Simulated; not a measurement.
# Bi2P4O8, LDA: a self-consistent calculation at fixed positions

Program: an electronic-structure code (development build), plane waves with its own PAW datasets. The cell is a known structure type with other elements put in, at an estimated volume. It was generated, and needn't be a real material.

## Input

Lengths are in Å, energies in eV and positions fractional. Keys for the starting density, mixing and convergence are left out.

```yaml
crystal:
  lattice:
    - [0.0, 4.745412, 4.745412]
    - [4.745412, 0.0, 4.745412]
    - [4.745412, 4.745412, 0.0]
  atoms:
    - { symbol: Bi, position: [0.125, 0.125, 0.125] }
    - { symbol: Bi, position: [0.875, 0.875, 0.875] }
    - { symbol: P, position: [0.5, 0.5, 0.5] }
    - { symbol: P, position: [0.0, 0.5, 0.5] }
    - { symbol: P, position: [0.5, 0.5, 0.0] }
    - { symbol: P, position: [0.5, 0.0, 0.5] }
    - { symbol: O, position: [0.2676, 0.2676, 0.2676] }
    - { symbol: O, position: [0.3028, 0.7324, 0.7324] }
    - { symbol: O, position: [0.2676, 0.2676, 0.6972] }
    - { symbol: O, position: [0.7324, 0.3028, 0.7324] }
    - { symbol: O, position: [0.6972, 0.2676, 0.2676] }
    - { symbol: O, position: [0.7324, 0.7324, 0.7324] }
    - { symbol: O, position: [0.2676, 0.6972, 0.2676] }
    - { symbol: O, position: [0.7324, 0.7324, 0.3028] }
kpoints:
  mp_grid: { grid: [4, 4, 4], shift: [0.0, 0.0, 0.0] }
magnetization:
  spin_polarized: false
scf:
  occupations: { method: fermi_dirac }
  lower_state_search: "off"
hamiltonian:
  pseudopotentials: { kind: paw }
  xc: lda
basis:
  ecutwfc: 420
```

## Result

- Free energy: -31503.2238 eV per cell, -2250.2303 eV per atom (its zero depends on the PAW datasets)
- Energy extrapolated to zero smearing: -31503.1283 eV per cell
- Valence electrons: 98
- k-points at the start of the run: 8
- Spin: not polarised

Electrons near each atom are the smooth valence density's integral over a sphere (radii in Å: Bi 1.40, P 1.39, O 0.95). The spheres may overlap, only waves up to 11 Å⁻¹ are summed, and the values aren't ionic charges.

| Atom | Electrons |
|---|---|
| Bi 1 | 12.62 |
| Bi 2 | 12.62 |
| P 3 | 4.02 |
| P 4 | 4.02 |
| P 5 | 4.02 |
| P 6 | 4.02 |
| O 7 | 5.49 |
| O 8 | 5.49 |
| O 9 | 5.49 |
| O 10 | 5.49 |
| O 11 | 5.49 |
| O 12 | 5.49 |
| O 13 | 5.49 |
| O 14 | 5.49 |

Long-wave Fourier components of the smooth valence density, as its integral over the cell times exp(-iG·r), in electrons:

| h k l | d, Å | Re | Im |
|---|---|---|---|
| 0 0 1 | 5.479 | 2.55 | 0.00 |
| 0 1 0 | 5.479 | 2.55 | 0.00 |
| 1 0 0 | 5.479 | 2.55 | 0.00 |
| 1 1 1 | 5.479 | -2.55 | 0.00 |
| 0 1 -1 | 3.356 | 19.1 | 0.00 |
| 1 0 -1 | 3.356 | 19.1 | 0.00 |
| 1 1 2 | 3.356 | -19.1 | 0.00 |
| 1 2 1 | 3.356 | -19.1 | 0.00 |
| 1 -1 0 | 3.356 | 19.1 | 0.00 |
| 2 1 1 | 3.356 | -19.1 | 0.00 |
| 0 1 2 | 2.862 | -11.4 | 0.00 |
| 0 2 1 | 2.862 | -11.4 | 0.00 |
| 1 0 2 | 2.862 | -11.4 | 0.00 |
| 1 1 -1 | 2.862 | 11.4 | 0.00 |

This state isn't known to be the ground state.
